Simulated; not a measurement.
# Pr4Te16Ba4, revPBE: a self-consistent calculation at fixed positions

Program: an electronic-structure code (development build), plane waves with its own PAW datasets. The cell is a crystal's, with a point defect. It was generated, and needn't be a real material.

## Input

Lengths are in Å, energies in eV and positions fractional. Keys for the starting density, mixing and convergence are left out.

```yaml
crystal:
  lattice:
    - [10.555856, 6.440171, 0.007517]
    - [5.109728, -3.216594, 6.34209]
    - [5.447761, -3.226254, -6.34433]
  atoms:
    - { symbol: Pr, position: [0.068195, 0.427378, 0.701283] }
    - { symbol: Pr, position: [0.558613, 0.93163, 0.212094] }
    - { symbol: Pr, position: [0.428749, 0.071588, 0.788475] }
    - { symbol: Pr, position: [0.930061, 0.564499, 0.286357] }
    - { symbol: Te, position: [0.893822, 0.99358, 0.8034] }
    - { symbol: Ba, position: [0.392509, 0.494664, 0.30379] }
    - { symbol: Ba, position: [0.598397, 0.50341, 0.700147] }
    - { symbol: Ba, position: [0.107343, 0.993561, 0.204913] }
    - { symbol: Te, position: [0.174598, 0.059983, 0.776034] }
    - { symbol: Te, position: [0.670899, 0.564701, 0.280616] }
    - { symbol: Te, position: [0.076662, 0.690142, 0.983286] }
    - { symbol: Te, position: [0.573055, 0.18264, 0.477319] }
    - { symbol: Te, position: [0.331989, 0.426553, 0.711121] }
    - { symbol: Te, position: [0.829768, 0.944711, 0.220411] }
    - { symbol: Te, position: [0.422346, 0.818744, 0.539154] }
    - { symbol: Te, position: [0.927939, 0.313998, 0.028261] }
    - { symbol: Te, position: [0.777958, 0.667426, 0.88654] }
    - { symbol: Te, position: [0.278187, 0.169885, 0.371057] }
    - { symbol: Te, position: [0.723473, 0.823866, 0.616875] }
    - { symbol: Te, position: [0.234171, 0.319963, 0.123776] }
    - { symbol: Te, position: [0.918704, 0.300317, 0.533654] }
    - { symbol: Te, position: [0.416706, 0.80006, 0.041296] }
    - { symbol: Te, position: [0.587025, 0.192507, 0.970465] }
    - { symbol: Ba, position: [0.07786, 0.695817, 0.463962] }
kpoints:
  mp_grid: { grid: [2, 3, 2], shift: [0.5, 0.5, 0.5] }
magnetization:
  spin_polarized: false
scf:
  occupations: { method: fermi_dirac, width: 0.1498 }
  lower_state_search: "off"
hamiltonian:
  pseudopotentials: { kind: paw }
  xc: revpbe
basis:
  ecutwfc: 420
```

## Result

- Free energy: -163393.2145 eV per cell, -6808.0506 eV per atom (its zero depends on the PAW datasets)
- Energy extrapolated to zero smearing: -163391.4023 eV per cell
- Valence electrons: 348
- k-points at the start of the run: 6
- Spin: not polarised

Electrons near each atom are the smooth valence density's integral over a sphere (radii in Å: Pr 1.40, Te 1.40, Ba 1.40). The spheres may overlap, only waves up to 11 Å⁻¹ are summed, and the values aren't ionic charges.

| Atom | Electrons |
|---|---|
| Pr 1 | 10.42 |
| Pr 2 | 10.36 |
| Pr 3 | 10.38 |
| Pr 4 | 10.43 |
| Te 5 | 13.87 |
| Ba 6 | 7.37 |
| Ba 7 | 7.35 |
| Ba 8 | 7.37 |
| Te 9 | 14.05 |
| Te 10 | 14.08 |
| Te 11 | 14.05 |
| Te 12 | 14.10 |
| Te 13 | 14.11 |
| Te 14 | 14.02 |
| Te 15 | 14.11 |
| Te 16 | 14.05 |
| Te 17 | 14.00 |
| Te 18 | 14.13 |
| Te 19 | 14.02 |
| Te 20 | 14.11 |
| Te 21 | 14.12 |
| Te 22 | 14.18 |
| Te 23 | 14.09 |
| Ba 24 | 7.45 |

Long-wave Fourier components of the smooth valence density, as its integral over the cell times exp(-iG·r), in electrons:

| h k l | d, Å | Re | Im |
|---|---|---|---|
| 1 0 0 | 10.995 | -2.09 | 5.35 |
| 0 0 1 | 8.372 | 7.12 | 4.76 |
| 0 1 0 | 8.249 | 10.7 | -7.30 |
| 1 0 1 | 8.220 | 23.2 | 4.10 |
| 1 1 0 | 8.010 | -50.5 | -3.17 |
| 0 1 -1 | 6.343 | 1.01 | 1.42 |
| 1 1 1 | 6.175 | 0.19 | 12.4 |
| 1 0 -1 | 5.747 | 13.4 | -5.86 |
| 1 -1 0 | 5.740 | 9.83 | 5.06 |
| 2 0 1 | 5.601 | -2.11 | -0.16 |
| 1 -1 1 | 5.524 | -6.91 | -0.03 |
| 2 1 0 | 5.503 | -1.11 | 2.21 |
| 0 1 1 | 5.499 | 9.64 | 13.5 |
| 2 0 0 | 5.498 | 9.49 | 16.3 |

This state isn't known to be the ground state.
